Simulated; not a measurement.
# AsH6, r2SCANh: a self-consistent calculation at fixed positions

Program: an electronic-structure code (development build), plane waves with its own PAW datasets. The system is an isolated atom, molecule or cluster in a periodic box.

## Input

Lengths are in Å, energies in eV and positions fractional. Keys for the starting density, mixing and convergence are left out.

```yaml
crystal:
  lattice:
    - [10.996099, 0.0, 0.0]
    - [0.0, 10.996099, 0.0]
    - [0.0, 0.0, 10.996099]
  atoms:
    - { symbol: As, position: [0.5, 0.5, 0.5] }
    - { symbol: H, position: [0.631055985, 0.5, 0.5] }
    - { symbol: H, position: [0.5, 0.631055985, 0.5] }
    - { symbol: H, position: [0.368944015, 0.5, 0.5] }
    - { symbol: H, position: [0.5, 0.368944015, 0.5] }
    - { symbol: H, position: [0.5, 0.5, 0.631055985] }
    - { symbol: H, position: [0.5, 0.5, 0.368944015] }
kpoints:
  mp_grid: { grid: [1, 1, 1], shift: [0, 0, 0] }
magnetization:
  spin_polarized: false
scf:
  occupations: { method: gaussian, width: 0.0587 }
hamiltonian:
  pseudopotentials: { kind: paw }
  xc: r2scanh
total_charge: 1
basis:
  ecutwfc: 500
```

## Result

- Free energy: -4946.0173 eV per cell, -706.5739 eV per atom (its zero depends on the PAW datasets)
- Valence electrons: 20
- Spin: not polarised

Electrons near each atom are the smooth valence density's integral over a sphere (radii in Å: As 1.40, H 0.66). The spheres may overlap, only waves up to 11 Å⁻¹ are summed, and the values aren't ionic charges.

| Atom | Electrons |
|---|---|
| As 1 | 15.63 |
| H 2 | 0.70 |
| H 3 | 0.70 |
| H 4 | 0.70 |
| H 5 | 0.70 |
| H 6 | 0.70 |
| H 7 | 0.70 |

Long-wave Fourier components of the smooth valence density, as its integral over the cell times exp(-iG·r), in electrons:

| h k l | d, Å | Re | Im |
|---|---|---|---|
| 0 0 1 | 10.996 | -18.8 | 0.00 |
| 0 1 0 | 10.996 | -18.8 | 0.00 |
| 1 0 0 | 10.996 | -18.8 | 0.00 |
| 0 1 1 | 7.775 | 17.7 | 0.00 |
| 0 1 -1 | 7.775 | 17.7 | 0.00 |
| 1 0 1 | 7.775 | 17.7 | 0.00 |
| 1 0 -1 | 7.775 | 17.7 | 0.00 |
| 1 1 0 | 7.775 | 17.7 | 0.00 |
| 1 -1 0 | 7.775 | 17.7 | 0.00 |
| 1 1 1 | 6.349 | -16.7 | 0.00 |
| 1 1 -1 | 6.349 | -16.7 | 0.00 |
| 1 -1 1 | 6.349 | -16.7 | 0.00 |
| 1 -1 -1 | 6.349 | -16.7 | 0.00 |
| 0 0 2 | 5.498 | 16.0 | 0.00 |

This state isn't known to be the ground state.
